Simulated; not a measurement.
# N4P2Li2, r2SCAN: a self-consistent calculation at fixed positions

Program: an electronic-structure code (development build), plane waves with its own PAW datasets. The cell is strained, with displaced atoms. It was generated, and needn't be a real material.

## Input

Lengths are in Å, energies in eV and positions fractional. Keys for the starting density, mixing and convergence are left out.

```yaml
crystal:
  lattice:
    - [-0.034006, 4.630603, -0.025193]
    - [4.614802, -0.034006, -0.069506]
    - [2.344469, 2.317896, -3.562618]
  atoms:
    - { symbol: "N", position: [0.376709, 0.289317, 0.758215] }
    - { symbol: "N", position: [0.699734, 0.127698, 0.255956] }
    - { symbol: "N", position: [0.877187, 0.958294, 0.744388] }
    - { symbol: "N", position: [0.046795, 0.62341, 0.250915] }
    - { symbol: P, position: [0.993889, 0.992841, 0.997347] }
    - { symbol: P, position: [0.752434, 0.260557, 0.493535] }
    - { symbol: Li, position: [0.512961, 0.489368, 0.995224] }
    - { symbol: Li, position: [0.24279, 0.749501, 0.499053] }
kpoints:
  mp_grid: { grid: [5, 5, 5], shift: [0.5, 0.0, 0.0] }
magnetization:
  spin_polarized: false
scf:
  occupations: { method: cold, width: 0.0345 }
  lower_state_search: "off"
hamiltonian:
  pseudopotentials: { kind: paw }
  xc: r2scan
basis:
  ecutwfc: 500
```

## Result

- Free energy: -3475.2623 eV per cell, -434.4078 eV per atom (its zero depends on the PAW datasets)
- Energy extrapolated to zero smearing: -3475.2623 eV per cell
- Valence electrons: 36
- k-points at the start of the run: 63
- Spin: not polarised

Electrons near each atom are the smooth valence density's integral over a sphere (radii in Å: N 1.02, P 1.39, Li 1.40). The spheres may overlap, only waves up to 11 Å⁻¹ are summed, and the values aren't ionic charges.

| Atom | Electrons |
|---|---|
| N 1 | 5.35 |
| N 2 | 5.29 |
| N 3 | 5.37 |
| N 4 | 5.43 |
| P 5 | 7.38 |
| P 6 | 7.72 |
| Li 7 | 3.29 |
| Li 8 | 3.22 |

Long-wave Fourier components of the smooth valence density, as the integral over the cell of the density times exp(-iG·r), in electrons:

| h k l | d, Å | Re | Im |
|---|---|---|---|
| 0 1 1 | 3.912 | 2.91 | 3.11 |
| 1 0 1 | 3.887 | 2.70 | -3.06 |
| 1 0 0 | 3.846 | 2.99 | 3.19 |
| 0 1 0 | 3.803 | 2.90 | -3.22 |
| 0 0 1 | 3.514 | -0.11 | 0.00 |
| 1 -1 0 | 3.292 | -0.25 | -0.73 |
| 1 1 1 | 3.244 | -0.09 | 0.19 |
| 1 -1 -1 | 2.419 | 5.16 | -10.6 |
| 1 1 2 | 2.419 | 4.72 | -9.94 |
| 1 -1 1 | 2.386 | 5.04 | 9.79 |
| 1 1 0 | 2.349 | 4.75 | 9.73 |
| 2 0 1 | 2.315 | -3.75 | 0.15 |
| 0 2 1 | 2.306 | -3.56 | 0.43 |
| 0 1 2 | 2.115 | -2.40 | 2.56 |

This state isn't known to be the ground state.
